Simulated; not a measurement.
# CoSiMn2N4, revPBE with spin-orbit coupling: a self-consistent calculation at fixed positions

Program: an electronic-structure code (development build), plane waves with its own PAW datasets. The cell is a known structure type with other elements put in, at an estimated volume. It was generated, and needn't be a real material.

## Input

Lengths are in Å, energies in eV and positions fractional. Keys for the starting density, mixing and convergence are left out.

```yaml
crystal:
  lattice:
    - [0.0, 4.60239472, 0.0]
    - [4.60239472, 0.0, 0.0]
    - [2.30119736, 2.30119736, -4.50937479]
  atoms:
    - { symbol: Co, position: [0.0, 0.0, 0.0], spin: 3, spin_axis: [0.4138, 0.4138, -0.81088] }
    - { symbol: Si, position: [0.5, 0.5, 0.0] }
    - { symbol: Mn, position: [0.75, 0.25, 0.5], spin: 4.5, spin_axis: [0.4138, 0.4138, -0.81088] }
    - { symbol: Mn, position: [0.25, 0.75, 0.5], spin: 4.5, spin_axis: [0.4138, 0.4138, -0.81088] }
    - { symbol: "N", position: [0.3931, 0.3931, 0.7534] }
    - { symbol: "N", position: [0.6069, 0.1465, 0.2466] }
    - { symbol: "N", position: [0.8535, 0.8535, 0.7534] }
    - { symbol: "N", position: [0.1465, 0.6069, 0.2466] }
kpoints:
  mp_grid: { grid: [5, 5, 4], shift: [0.5, 0.5, 0.0] }
magnetization:
  noncollinear: true
  spin_orbit: true
scf:
  occupations: { method: fermi_dirac }
hamiltonian:
  pseudopotentials: { kind: paw_fr }
  xc: revpbe
basis:
  ecutwfc: 420
```

## Result

- Free energy: -15114.8116 eV per cell, -1889.3514 eV per atom (its zero depends on the PAW datasets)
- Energy extrapolated to zero smearing: -15114.7540 eV per cell
- Valence electrons: 71
- k-points at the start of the run: 55
- Spin: spinor wavefunctions
- Total spin moment of the cell: about (3.5, 3.5, -0.3) μB

Electrons near each atom are the smooth valence density's integral over a sphere (radii in Å: Co 1.39, Si 1.40, Mn 1.40, N 1.02). The spheres may overlap, only waves up to 11 Å⁻¹ are summed, and the values aren't ionic charges. The spin moments are the program's own, under a smooth weight round each atom that overlaps its neighbours', so an atom can show some of a neighbour's spin and they needn't add up to the total.

| Atom | Electrons | Spin moment (x, y, z), μB |
|---|---|---|
| Co 1 | 16.51 | -1.42, -1.42, 0.11 |
| Si 2 | 4.48 | 0.04, 0.04, 0.00 |
| Mn 3 | 14.79 | 2.28, 2.31, -0.18 |
| Mn 4 | 14.79 | 2.31, 2.28, -0.18 |
| N 5 | 4.93 | 0.12, 0.12, -0.01 |
| N 6 | 4.93 | 0.12, 0.12, -0.01 |
| N 7 | 4.93 | 0.12, 0.12, -0.01 |
| N 8 | 4.93 | 0.12, 0.12, -0.01 |

Long-wave Fourier components of the smooth valence density, as its integral over the cell times exp(-iG·r), in electrons:

| h k l | d, Å | Re | Im |
|---|---|---|---|
| 0 0 1 | 4.509 | -7.72 | 0.00 |
| 0 1 0 | 4.099 | 10.9 | 0.00 |
| 0 1 1 | 4.099 | 10.9 | 0.00 |
| 1 0 0 | 4.099 | 10.9 | 0.00 |
| 1 0 1 | 4.099 | 10.9 | 0.00 |
| 1 1 1 | 3.254 | -7.15 | 0.00 |
| 1 -1 0 | 3.254 | -7.15 | 0.00 |
| 1 1 0 | 2.639 | 31.2 | 12.1 |
| 1 1 2 | 2.639 | 31.2 | -12.1 |
| 1 -1 1 | 2.639 | 31.2 | 12.1 |
| 1 -1 -1 | 2.639 | 31.2 | -12.1 |
| 0 1 2 | 2.517 | 11.8 | 0.00 |
| 0 1 -1 | 2.517 | 11.8 | 0.00 |
| 1 0 2 | 2.517 | 11.8 | 0.00 |

This state isn't known to be the ground state.
